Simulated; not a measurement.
# PrBe2Si2, PBE: a self-consistent calculation at fixed positions

Program: an electronic-structure code (development build), plane waves with its own PAW datasets. The cell is a known structure type with other elements put in, then strained and with its atoms displaced. It was generated, and needn't be a real material.

## Input

Lengths are in Å, energies in eV and positions fractional. Keys for the starting density, mixing and convergence are left out.

```yaml
crystal:
  lattice:
    - [-0.017643, 3.860601, 0.010215]
    - [3.89881, -0.017643, 0.024708]
    - [1.909428, 1.908599, -4.853152]
  atoms:
    - { symbol: Pr, position: [0.98555, 0.072559, 0.98885] }
    - { symbol: Be, position: [0.682209, 0.23737, 0.510534] }
    - { symbol: Be, position: [0.280069, 0.748292, 0.479403] }
    - { symbol: Si, position: [0.416137, 0.385046, 0.209391] }
    - { symbol: Si, position: [0.552809, 0.573011, 0.794901] }
kpoints:
  mp_grid: { grid: [5, 5, 4], shift: [0.0, 0.5, 0.0] }
magnetization:
  spin_polarized: true
  magnetic_field: -253.05
scf:
  occupations: { method: fermi_dirac, width: 0.0178 }
hamiltonian:
  pseudopotentials: { kind: paw }
  xc: pbe
basis:
  ecutwfc: 420
```

## Result

- Free energy: -8391.5616 eV per cell, -1678.3123 eV per atom (its zero depends on the PAW datasets)
- Energy extrapolated to zero smearing: -8391.5578 eV per cell
- Valence electrons: 25
- k-points at the start of the run: 51
- Spin: collinear
- Total spin moment of the cell: about -2.3 μB

Electrons near each atom are the smooth valence density's integral over a sphere (radii in Å: Pr 1.40, Be 1.31, Si 1.40). The spheres may overlap, only waves up to 11 Å⁻¹ are summed, and the values aren't ionic charges. The spin moments are the program's own, from other spheres that don't overlap.

| Atom | Electrons | Spin moment, μB |
|---|---|---|
| Pr 1 | 10.76 | -1.88 |
| Be 2 | 2.00 | -0.02 |
| Be 3 | 1.97 | -0.01 |
| Si 4 | 3.96 | 0.00 |
| Si 5 | 3.97 | -0.01 |

Long-wave Fourier components of the smooth valence density, as its integral over the cell times exp(-iG·r), in electrons:

| h k l | d, Å | Re | Im |
|---|---|---|---|
| 0 0 1 | 4.870 | 8.04 | 0.55 |
| 0 1 0 | 3.635 | 3.61 | -3.62 |
| 0 1 1 | 3.603 | 4.11 | -3.04 |
| 1 0 0 | 3.595 | 3.41 | 0.27 |
| 1 0 1 | 3.582 | 5.20 | 1.01 |
| 1 -1 0 | 2.756 | 4.93 | 2.41 |
| 1 1 1 | 2.731 | 5.26 | -1.26 |
| 0 1 -1 | 2.511 | 3.81 | -2.05 |
| 1 0 -1 | 2.491 | 4.46 | 0.11 |
| 0 1 2 | 2.479 | 4.18 | -1.24 |
| 1 0 2 | 2.478 | 4.45 | 0.95 |
| 0 0 2 | 2.435 | 3.54 | 0.62 |
| 1 -1 1 | 2.404 | 3.69 | 2.23 |
| 1 1 0 | 2.395 | 4.47 | -1.10 |

This state isn't known to be the ground state. An open f shell has many self-consistent states, and a run often ends in a higher one.
